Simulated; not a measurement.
# O2SNd2, PBE +U with spin-orbit coupling: a self-consistent calculation at fixed positions

Program: an electronic-structure code (development build), plane waves with its own PAW datasets. The cell matches entry 4124662 of the Crystallography Open Database, at 1.002 times its volume per atom.

## Input

Lengths are in Å, energies in eV and positions fractional. Keys for the starting density, mixing and convergence are left out.

```yaml
crystal:
  lattice:
    - [3.94810872, 0.0, 0.0]
    - [-1.97405436, 3.41916621, 0.0]
    - [0.0, 0.0, 6.79362854]
  atoms:
    - { symbol: O, position: [0.3333, 0.6667, 0.64] }
    - { symbol: O, position: [0.6667, 0.3333, 0.36] }
    - { symbol: S, position: [0.0, 0.0, 0.0] }
    - { symbol: Nd, position: [0.3333, 0.6667, 0.29], spin: 3, spin_axis: [1.0, 1.0e-05, 0.0] }
    - { symbol: Nd, position: [0.6667, 0.3333, 0.71], spin: 3, spin_axis: [-0.50002, 0.86602, 0.0] }
kpoints:
  mp_grid: { grid: [5, 5, 3], shift: [0.0, 0.0, 0.5] }
magnetization:
  noncollinear: true
  spin_orbit: true
scf:
  occupations: { method: fermi_dirac, width: 0.0125 }
hamiltonian:
  pseudopotentials: { kind: paw_fr }
  xc: pbe
  hubbard:
    projectors: all-electron-ortho-atomic
    sites: [{ species: Nd, l: f, u: 4.33, j: 0.87 }]
basis:
  ecutwfc: 420
```

## Result

- Free energy: -16725.8520 eV per cell, -3345.1704 eV per atom (its zero depends on the PAW datasets)
- Energy extrapolated to zero smearing: -16725.8520 eV per cell
- Valence electrons: 46
- k-points at the start of the run: 75
- Spin: spinor wavefunctions
- Total spin moment of the cell: about (0.1, 0.1, 0.0) μB

Electrons near each atom are the smooth valence density's integral over a sphere (radii in Å: O 0.95, S 1.32, Nd 1.40). The spheres may overlap, only waves up to 11 Å⁻¹ are summed, and the values aren't ionic charges. The spin moments are the program's own, under a smooth weight round each atom that overlaps its neighbours', so an atom can show some of a neighbour's spin and they needn't add up to the total.

| Atom | Electrons | Spin moment (x, y, z), μB |
|---|---|---|
| O 1 | 5.72 | 0.00, 0.01, 0.01 |
| O 2 | 5.72 | 0.01, 0.00, -0.01 |
| S 3 | 5.39 | 0.00, 0.00, 0.00 |
| Nd 4 | 11.53 | 0.29, -0.10, -0.24 |
| Nd 5 | 11.53 | -0.23, 0.20, 0.24 |

Eigenvalues of the Hubbard occupation matrices (spin and orbital together):

- Nd 4 4f: 0.01 0.01 0.01 0.01 0.01 0.01 0.02 0.02 0.02 0.03 0.03 0.99 0.99 0.99
- Nd 5 4f: 0.01 0.01 0.01 0.01 0.01 0.01 0.02 0.02 0.02 0.03 0.03 0.99 0.99 0.99

Long-wave Fourier components of the smooth valence density, as its integral over the cell times exp(-iG·r), in electrons:

| h k l | d, Å | Re | Im |
|---|---|---|---|
| 0 0 1 | 6.794 | -7.82 | 0.00 |
| 0 1 0 | 3.419 | -9.27 | 0.00 |
| 1 0 0 | 3.419 | -9.27 | 0.00 |
| 1 -1 0 | 3.419 | -9.29 | 0.00 |
| 0 0 2 | 3.397 | -11.7 | 0.00 |
| 0 1 1 | 3.054 | 12.5 | 0.00 |
| 0 1 -1 | 3.054 | 2.43 | 0.00 |
| 1 0 1 | 3.054 | 2.43 | 0.00 |
| 1 0 -1 | 3.054 | 12.5 | 0.00 |
| 1 -1 1 | 3.054 | 12.5 | 0.00 |
| 1 -1 -1 | 3.054 | 2.44 | 0.00 |
| 0 1 2 | 2.410 | 8.93 | 0.00 |
| 0 1 -2 | 2.410 | 3.92 | 0.00 |
| 1 0 2 | 2.410 | 3.91 | 0.00 |

This state isn't known to be the ground state. An open f shell has many self-consistent states, and a run often ends in a higher one.
